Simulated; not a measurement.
# Nd6Os2B7, r2SCAN: a self-consistent calculation at fixed positions

Program: an electronic-structure code (development build), plane waves with its own PAW datasets. The cell is a crystal's, with a point defect. It was generated, and needn't be a real material.

## Input

Lengths are in Å, energies in eV and positions fractional. Keys for the starting density, mixing and convergence are left out.

```yaml
crystal:
  lattice:
    - [0.013692, 4.824484, 0.024439]
    - [6.872486, -2.392714, 0.015952]
    - [1.831428, -0.029721, -6.884507]
  atoms:
    - { symbol: Nd, position: [0.501446, 0.999446, 0.999323] }
    - { symbol: Nd, position: [0.502317, 0.997591, 0.501841] }
    - { symbol: Nd, position: [0.187498, 0.377889, 0.908122] }
    - { symbol: Nd, position: [0.813216, 0.623322, 0.094359] }
    - { symbol: Nd, position: [0.194577, 0.38926, 0.40307] }
    - { symbol: Nd, position: [0.800635, 0.610854, 0.597199] }
    - { symbol: Os, position: [0.005139, 0.003096, 0.734613] }
    - { symbol: Os, position: [0.997068, 0.995524, 0.264529] }
    - { symbol: B, position: [0.790956, 0.254032, 0.685203] }
    - { symbol: B, position: [0.526428, 0.734831, 0.313038] }
    - { symbol: B, position: [0.204656, 0.743761, 0.314774] }
    - { symbol: B, position: [0.461116, 0.257263, 0.68314] }
    - { symbol: B, position: [0.531052, 0.742889, 0.809056] }
    - { symbol: B, position: [0.793768, 0.265848, 0.183317] }
    - { symbol: B, position: [0.464037, 0.252084, 0.182861] }
kpoints:
  mp_grid: { grid: [4, 3, 3], shift: [0.5, 0.5, 0.5] }
magnetization:
  spin_polarized: false
scf:
  occupations: { method: fermi_dirac }
  lower_state_search: standard
hamiltonian:
  pseudopotentials: { kind: paw }
  xc: r2scan
basis:
  ecutwfc: 500
```

## Result

- Free energy: -67946.7761 eV per cell, -4529.7851 eV per atom (its zero depends on the PAW datasets)
- Energy extrapolated to zero smearing: -67945.9306 eV per cell
- Valence electrons: 137
- k-points at the start of the run: 18
- Spin: not polarised

Electrons near each atom are the smooth valence density's integral over a sphere (radii in Å: Nd 1.40, Os 1.40, B 1.15). The spheres may overlap, only waves up to 11 Å⁻¹ are summed, and the values aren't ionic charges.

| Atom | Electrons |
|---|---|
| Nd 1 | 11.79 |
| Nd 2 | 11.85 |
| Nd 3 | 11.79 |
| Nd 4 | 11.80 |
| Nd 5 | 11.85 |
| Nd 6 | 11.81 |
| Os 7 | 14.89 |
| Os 8 | 14.91 |
| B 9 | 3.18 |
| B 10 | 3.22 |
| B 11 | 3.24 |
| B 12 | 3.21 |
| B 13 | 2.75 |
| B 14 | 3.20 |
| B 15 | 3.20 |

Long-wave Fourier components of the smooth valence density, as its integral over the cell times exp(-iG·r), in electrons:

| h k l | d, Å | Re | Im |
|---|---|---|---|
| 0 0 1 | 6.892 | -3.46 | -2.37 |
| 0 1 0 | 6.655 | 16.1 | -2.21 |
| 0 1 1 | 5.539 | 1.51 | -0.66 |
| 1 0 0 | 4.547 | 12.2 | 2.05 |
| 1 -1 0 | 4.524 | 15.3 | 0.70 |
| 0 1 -1 | 4.277 | -4.46 | -1.58 |
| 1 -1 -1 | 3.959 | -0.96 | -1.91 |
| 1 0 1 | 3.937 | -3.19 | -0.30 |
| 1 0 -1 | 3.668 | 0.31 | 1.52 |
| 1 -1 1 | 3.626 | -1.30 | 1.72 |
| 0 0 2 | 3.446 | -2.22 | -1.89 |
| 0 1 2 | 3.436 | -2.80 | 0.75 |
| 0 2 1 | 3.347 | -2.10 | 1.70 |
| 0 2 0 | 3.328 | 26.3 | 0.47 |

This state isn't known to be the ground state.
